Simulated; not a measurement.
# SbS4Na3, HSE06: a self-consistent calculation at fixed positions

Program: an electronic-structure code (development build), plane waves with its own PAW datasets. The cell is a known structure type with other elements put in, at an estimated volume. It was generated, and needn't be a real material.

## Input

Lengths are in Å, energies in eV and positions fractional. Keys for the starting density, mixing and convergence are left out.

```yaml
crystal:
  lattice:
    - [-3.684774, 3.684774, 3.684774]
    - [3.684774, -3.684774, 3.684774]
    - [3.684774, 3.684774, -3.684774]
  atoms:
    - { symbol: Sb, position: [0.0, 0.0, 0.0] }
    - { symbol: S, position: [0.3804, 0.3804, 0.3804] }
    - { symbol: S, position: [0.6196, 0.0, 0.0] }
    - { symbol: S, position: [0.0, 0.0, 0.6196] }
    - { symbol: S, position: [0.0, 0.6196, 0.0] }
    - { symbol: Na, position: [0.0, 0.5, 0.5] }
    - { symbol: Na, position: [0.5, 0.0, 0.5] }
    - { symbol: Na, position: [0.5, 0.5, 0.0] }
kpoints:
  mp_grid: { grid: [2, 2, 2], shift: [0, 0, 0] }
magnetization:
  spin_polarized: false
scf:
  occupations: { method: gaussian, width: 0.0697 }
hamiltonian:
  pseudopotentials: { kind: paw }
  xc: hse06
basis:
  ecutwfc: 420
```

## Result

The hybrid ran on the mesh above. Its free energy and density were then corrected to a 4×4×4 mesh, by adding the change that a PBE run showed between the two meshes.

- Free energy: -14565.0461 eV per cell, -1820.6308 eV per atom (its zero depends on the PAW datasets)
- Valence electrons: 66
- k-points at the start of the run: 3
- Spin: not polarised

Electrons near each atom are the smooth valence density's integral over a sphere (radii in Å: Sb 1.40, S 1.32, Na 1.40). The spheres may overlap, only waves up to 11 Å⁻¹ are summed, and the values aren't ionic charges.

| Atom | Electrons |
|---|---|
| Sb 1 | 13.11 |
| S 2 | 5.26 |
| S 3 | 5.26 |
| S 4 | 5.26 |
| S 5 | 5.26 |
| Na 6 | 8.16 |
| Na 7 | 8.16 |
| Na 8 | 8.16 |

Long-wave Fourier components of the smooth valence density, as its integral over the cell times exp(-iG·r), in electrons:

| h k l | d, Å | Re | Im |
|---|---|---|---|
| 0 0 1 | 5.211 | 6.69 | 0.00 |
| 0 1 0 | 5.211 | 6.69 | 0.00 |
| 0 1 -1 | 5.211 | 6.69 | 0.00 |
| 1 0 0 | 5.211 | 6.69 | 0.00 |
| 1 0 -1 | 5.211 | 6.69 | 0.00 |
| 1 -1 0 | 5.211 | 6.69 | 0.00 |
| 1 1 -1 | 3.685 | 21.2 | 0.00 |
| 1 -1 1 | 3.685 | 21.2 | 0.00 |
| 1 -1 -1 | 3.685 | 21.2 | 0.00 |
| 0 1 1 | 3.009 | 1.03 | 6.45 |
| 0 1 -2 | 3.009 | 1.03 | 6.45 |
| 0 2 -1 | 3.009 | 1.03 | -6.45 |
| 1 0 1 | 3.009 | 1.03 | 6.45 |
| 1 0 -2 | 3.009 | 1.03 | 6.45 |

This state isn't known to be the ground state.
